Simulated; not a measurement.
# Sr2Cr2O7, r2SCAN: a self-consistent calculation at fixed positions

Program: an electronic-structure code (development build), plane waves with its own PAW datasets. The cell is a crystal's, with a point defect. It was generated, and needn't be a real material.

## Input

Lengths are in Å, energies in eV and positions fractional. Keys for the starting density, mixing and convergence are left out.

```yaml
crystal:
  lattice:
    - [0.020652, 5.033689, 0.018675]
    - [4.952306, 0.020652, 0.046167]
    - [2.431469, 2.504918, -5.894363]
  atoms:
    - { symbol: Sr, position: [0.875556, 0.6225, 0.744067] }
    - { symbol: Sr, position: [0.124573, 0.369032, 0.250229] }
    - { symbol: Cr, position: [0.366017, 0.130571, 0.750613] }
    - { symbol: Cr, position: [0.62699, 0.870252, 0.255358] }
    - { symbol: O, position: [0.157031, 0.286406, 0.911341] }
    - { symbol: O, position: [0.78458, 0.931037, 0.411946] }
    - { symbol: O, position: [0.421409, 0.802513, 0.913073] }
    - { symbol: O, position: [0.307622, 0.655084, 0.412794] }
    - { symbol: O, position: [0.217623, 0.06963, 0.588307] }
    - { symbol: O, position: [0.569821, 0.188582, 0.089921] }
    - { symbol: O, position: [0.690337, 0.340858, 0.589746] }
kpoints:
  mp_grid: { grid: [4, 4, 3], shift: [0.0, 0.5, 0.5] }
magnetization:
  spin_polarized: false
scf:
  occupations: { method: fermi_dirac }
  lower_state_search: "off"
hamiltonian:
  pseudopotentials: { kind: paw }
  xc: r2scan
total_charge: 1
basis:
  ecutwfc: 500
```

## Result

- Free energy: -17870.8634 eV per cell, -1624.6239 eV per atom (its zero depends on the PAW datasets)
- Energy extrapolated to zero smearing: -17870.7961 eV per cell
- Valence electrons: 89
- k-points at the start of the run: 24
- Spin: not polarised

Electrons near each atom are the smooth valence density's integral over a sphere (radii in Å: Sr 1.40, Cr 1.40, O 0.95). The spheres may overlap, only waves up to 11 Å⁻¹ are summed, and the values aren't ionic charges.

| Atom | Electrons |
|---|---|
| Sr 1 | 8.12 |
| Sr 2 | 8.12 |
| Cr 3 | 16.39 |
| Cr 4 | 15.35 |
| O 5 | 5.76 |
| O 6 | 5.71 |
| O 7 | 5.68 |
| O 8 | 5.68 |
| O 9 | 5.72 |
| O 10 | 5.67 |
| O 11 | 5.69 |

Long-wave Fourier components of the smooth valence density, as its integral over the cell times exp(-iG·r), in electrons:

| h k l | d, Å | Re | Im |
|---|---|---|---|
| 0 0 1 | 5.926 | -5.54 | 3.06 |
| 1 0 0 | 4.645 | -14.1 | -5.24 |
| 1 0 1 | 4.621 | 7.69 | -2.53 |
| 0 1 0 | 4.599 | 12.3 | -5.59 |
| 0 1 1 | 4.539 | 10.1 | -5.91 |
| 1 1 1 | 3.544 | 3.37 | -3.75 |
| 1 -1 0 | 3.515 | -2.32 | 3.71 |
| 1 0 -1 | 3.119 | -14.7 | -5.63 |
| 0 1 -1 | 3.116 | -11.5 | -3.06 |
| 1 0 2 | 3.097 | 9.22 | 0.11 |
| 1 1 0 | 3.067 | -24.4 | -2.04 |
| 0 1 2 | 3.061 | -17.6 | -2.02 |
| 1 -1 1 | 3.034 | 27.3 | 4.55 |
| 1 1 2 | 3.017 | 29.1 | -3.96 |

This state isn't known to be the ground state.
